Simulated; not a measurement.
# Ag2S4Fe2, r2SCAN +U: a self-consistent calculation at fixed positions

Program: an electronic-structure code (development build), plane waves with its own PAW datasets. The cell is strained, with displaced atoms. It was generated, and needn't be a real material.

## Input

Lengths are in Å, energies in eV and positions fractional. Keys for the starting density, mixing and convergence are left out.

```yaml
crystal:
  lattice:
    - [-0.005822, 5.771337, 0.037251]
    - [5.809967, -0.005822, 0.023392]
    - [2.880788, 2.848863, -5.236264]
  atoms:
    - { symbol: Ag, position: [0.999385, 0.995957, 0.98956] }
    - { symbol: Ag, position: [0.741435, 0.259891, 0.487438] }
    - { symbol: S, position: [0.384249, 0.421758, 0.739585] }
    - { symbol: S, position: [0.588504, 0.134931, 0.25202] }
    - { symbol: S, position: [0.873708, 0.83203, 0.750756] }
    - { symbol: S, position: [0.158585, 0.614794, 0.254288] }
    - { symbol: Fe, position: [0.499402, 0.49536, 0.992272] }
    - { symbol: Fe, position: [0.240848, 0.747707, 0.507719] }
kpoints:
  mp_grid: { grid: [4, 4, 4], shift: [0.0, 0.0, 0.0] }
magnetization:
  spin_polarized: true
scf:
  occupations: { method: fermi_dirac, width: 0.0303 }
hamiltonian:
  pseudopotentials: { kind: paw }
  xc: r2scan
  hubbard:
    projectors: all-electron-ortho-atomic
    sites: [{ species: Fe, l: d, u_eff: 1.92 }]
basis:
  ecutwfc: 500
```

## Result

- Free energy: -27804.3533 eV per cell, -3475.5442 eV per atom (its zero depends on the PAW datasets)
- Energy extrapolated to zero smearing: -27804.3533 eV per cell
- Valence electrons: 94
- k-points at the start of the run: 36
- Spin: collinear
- Total spin moment of the cell: about 0.0 μB

Electrons near each atom are the smooth valence density's integral over a sphere (radii in Å: Ag 1.40, S 1.32, Fe 1.40). The spheres may overlap, only waves up to 11 Å⁻¹ are summed, and the values aren't ionic charges. The spin moments are the program's own, from other spheres that don't overlap.

| Atom | Electrons | Spin moment, μB |
|---|---|---|
| Ag 1 | 17.97 | 0.00 |
| Ag 2 | 18.05 | 0.00 |
| S 3 | 5.47 | -0.01 |
| S 4 | 5.43 | -0.01 |
| S 5 | 5.44 | 0.01 |
| S 6 | 5.40 | 0.01 |
| Fe 7 | 15.39 | -3.62 |
| Fe 8 | 15.32 | 3.65 |

Long-wave Fourier components of the smooth valence density, as its integral over the cell times exp(-iG·r), in electrons:

| h k l | d, Å | Re | Im |
|---|---|---|---|
| 0 0 1 | 5.266 | -0.44 | 1.10 |
| 0 1 0 | 5.105 | -0.94 | -1.00 |
| 1 0 0 | 5.089 | 0.78 | 1.27 |
| 0 1 1 | 5.070 | -0.22 | 1.64 |
| 1 0 1 | 5.034 | 3.03 | -0.42 |
| 1 -1 0 | 4.099 | 0.19 | -3.12 |
| 1 1 1 | 4.090 | 0.15 | 1.08 |
| 1 1 0 | 3.254 | 50.2 | 13.1 |
| 1 -1 -1 | 3.240 | 49.7 | -12.0 |
| 1 -1 1 | 3.229 | 49.5 | 14.7 |
| 1 1 2 | 3.207 | 49.2 | -6.14 |
| 1 0 -1 | 3.017 | 1.02 | -2.36 |
| 0 1 -1 | 3.016 | 5.48 | 1.94 |
| 0 1 2 | 2.994 | 4.58 | -1.48 |

This state isn't known to be the ground state.
